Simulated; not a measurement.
# Cd10K4, a composed functional: a self-consistent calculation at fixed positions

Program: an electronic-structure code (development build), plane waves with its own PAW datasets. The cell is a known structure type with other elements put in, at an estimated volume, with no exact symmetry. It was generated, and needn't be a real material.

## Input

Lengths are in Å, energies in eV and positions fractional. Keys for the starting density, mixing and convergence are left out.

```yaml
crystal:
  lattice:
    - [7.00523236, -0.19750781, -0.05459089]
    - [-0.20692641, 7.55563406, 0.00622865]
    - [-3.20212312, 0.0943461, 6.44949662]
  atoms:
    - { symbol: Cd, position: [0.368764, 0.10895, 0.085921] }
    - { symbol: Cd, position: [0.694791, 0.646662, 0.446435] }
    - { symbol: Cd, position: [0.666037, 0.883411, 0.934051] }
    - { symbol: Cd, position: [0.33875, 0.400655, 0.574238] }
    - { symbol: Cd, position: [0.40318, 0.375736, 0.289523] }
    - { symbol: Cd, position: [0.60318, 0.913038, 0.270047] }
    - { symbol: Cd, position: [0.606472, 0.595388, 0.76033] }
    - { symbol: Cd, position: [0.388804, 0.136797, 0.76992] }
    - { symbol: K, position: [0.148588, 0.829599, 0.423092] }
    - { symbol: K, position: [0.829508, 0.334541, 0.067488] }
    - { symbol: K, position: [0.82379, 0.15919, 0.595199] }
    - { symbol: K, position: [0.19034, 0.631243, 0.950414] }
    - { symbol: Cd, position: [0.99988, 0.995224, 0.992987] }
    - { symbol: Cd, position: [0.017321, 0.517023, 0.522345] }
kpoints:
  mp_grid: { grid: [3, 3, 3], shift: [0.0, 0.5, 0.5] }
magnetization:
  spin_polarized: false
scf:
  occupations: { method: fermi_dirac }
  lower_state_search: "off"
hamiltonian:
  pseudopotentials: { kind: paw }
  xc:
    exchange: { pbe: { weight: 1.0, kappa: 1.067, mu: 0.1908 } }
    correlation: pbesol
basis:
  ecutwfc: 420
```

## Result

- Free energy: -88563.3690 eV per cell, -6325.9549 eV per atom (its zero depends on the PAW datasets)
- Energy extrapolated to zero smearing: -88563.2798 eV per cell
- Valence electrons: 236
- k-points at the start of the run: 14
- Spin: not polarised

Electrons near each atom are the smooth valence density's integral over a sphere (radii in Å: Cd 1.40, K 1.40). The spheres may overlap, only waves up to 11 Å⁻¹ are summed, and the values aren't ionic charges.

| Atom | Electrons |
|---|---|
| Cd 1 | 19.52 |
| Cd 2 | 19.27 |
| Cd 3 | 19.20 |
| Cd 4 | 19.65 |
| Cd 5 | 19.13 |
| Cd 6 | 19.35 |
| Cd 7 | 19.22 |
| Cd 8 | 19.15 |
| K 9 | 7.95 |
| K 10 | 7.93 |
| K 11 | 7.96 |
| K 12 | 7.93 |
| Cd 13 | 19.14 |
| Cd 14 | 19.22 |

Long-wave Fourier components of the smooth valence density, as its integral over the cell times exp(-iG·r), in electrons:

| h k l | d, Å | Re | Im |
|---|---|---|---|
| 0 1 0 | 7.547 | 0.15 | -0.57 |
| 0 0 1 | 6.424 | -3.15 | 3.95 |
| 1 0 0 | 6.245 | -44.0 | 2.52 |
| 1 0 -1 | 6.044 | -1.37 | -1.52 |
| 1 -1 0 | 4.931 | 42.0 | -2.76 |
| 0 1 1 | 4.894 | 67.5 | -15.6 |
| 0 1 -1 | 4.889 | 65.5 | 6.89 |
| 1 -1 -1 | 4.833 | -6.13 | -10.3 |
| 1 1 0 | 4.699 | -47.8 | 16.4 |
| 1 1 -1 | 4.610 | -2.80 | -13.2 |
| 0 2 0 | 3.773 | 37.1 | -4.01 |
| 1 0 1 | 3.717 | -2.55 | 4.98 |
| 1 0 -2 | 3.590 | 82.1 | 12.4 |
| 2 0 -1 | 3.496 | 4.23 | 5.10 |

This state isn't known to be the ground state.
